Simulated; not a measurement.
# OsZnBa2O6, LDA +U with spin-orbit coupling: a self-consistent calculation at fixed positions

Program: an electronic-structure code (development build), plane waves with its own PAW datasets. The cell is a known structure type with other elements put in, at an estimated volume. It was generated, and needn't be a real material.

## Input

Lengths are in Å, energies in eV and positions fractional. Keys for the starting density, mixing and convergence are left out.

```yaml
crystal:
  lattice:
    - [0.0, 4.0262287, 4.0262287]
    - [4.0262287, 0.0, 4.0262287]
    - [4.0262287, 4.0262287, 0.0]
  atoms:
    - { symbol: Os, position: [0.0, 0.0, 0.0] }
    - { symbol: Zn, position: [0.5, 0.5, 0.5] }
    - { symbol: Ba, position: [0.25, 0.25, 0.25] }
    - { symbol: Ba, position: [0.75, 0.75, 0.75] }
    - { symbol: O, position: [0.763273668, 0.236726332, 0.236726332] }
    - { symbol: O, position: [0.236726332, 0.763273668, 0.763273668] }
    - { symbol: O, position: [0.236726332, 0.763273668, 0.236726332] }
    - { symbol: O, position: [0.763273668, 0.236726332, 0.763273668] }
    - { symbol: O, position: [0.236726332, 0.236726332, 0.763273668] }
    - { symbol: O, position: [0.763273668, 0.763273668, 0.236726332] }
kpoints:
  mp_grid: { grid: [4, 4, 4], shift: [0.0, 0.0, 0.0] }
magnetization:
  noncollinear: true
  spin_orbit: true
scf:
  occupations: { method: gaussian, width: 0.0203 }
hamiltonian:
  pseudopotentials: { kind: paw_fr }
  xc: lda
  hubbard:
    projectors: all-electron-ortho-atomic
    sites: [{ species: Os, l: d, u: 4.07, j: 0.71 }]
basis:
  ecutwfc: 420
```

## Result

- Free energy: -29294.4506 eV per cell, -2929.4451 eV per atom (its zero depends on the PAW datasets)
- Energy extrapolated to zero smearing: -29294.4506 eV per cell
- Valence electrons: 84
- k-points at the start of the run: 36 (the crystal's symmetry wasn't imposed)
- Spin: spinor wavefunctions, with every site's spin moment under 0.01 μB

Electrons near each atom are the smooth valence density's integral over a sphere (radii in Å: Os 1.40, Zn 1.40, Ba 1.40, O 0.95). The spheres may overlap, only waves up to 11 Å⁻¹ are summed, and the values aren't ionic charges.

| Atom | Electrons |
|---|---|
| Os 1 | 16.00 |
| Zn 2 | 11.46 |
| Ba 3 | 7.39 |
| Ba 4 | 7.39 |
| O 5 | 5.70 |
| O 6 | 5.70 |
| O 7 | 5.70 |
| O 8 | 5.70 |
| O 9 | 5.70 |
| O 10 | 5.70 |

Eigenvalues of the Hubbard occupation matrices (spin and orbital together):

- Os 1 5d: 0.44 0.44 0.44 0.44 0.47 0.47 0.60 0.60 0.94 0.94

Long-wave Fourier components of the smooth valence density, as its integral over the cell times exp(-iG·r), in electrons:

| h k l | d, Å | Re | Im |
|---|---|---|---|
| 0 0 1 | 4.649 | 4.75 | 0.00 |
| 0 1 0 | 4.649 | 4.75 | 0.00 |
| 1 0 0 | 4.649 | 4.75 | 0.00 |
| 1 1 1 | 4.649 | 4.75 | 0.00 |
| 0 1 1 | 4.026 | 20.5 | 0.00 |
| 1 0 1 | 4.026 | 20.5 | 0.00 |
| 1 1 0 | 4.026 | 20.5 | 0.00 |
| 0 1 -1 | 2.847 | 14.3 | 0.00 |
| 1 0 -1 | 2.847 | 14.3 | 0.00 |
| 1 1 2 | 2.847 | 14.2 | 0.00 |
| 1 2 1 | 2.847 | 14.2 | 0.00 |
| 1 -1 0 | 2.847 | 14.3 | 0.00 |
| 2 1 1 | 2.847 | 14.2 | 0.00 |
| 0 1 2 | 2.428 | -1.12 | 0.00 |

A later search on this cell and these settings reached a state 27 meV per atom lower, so the state above isn't the ground state.
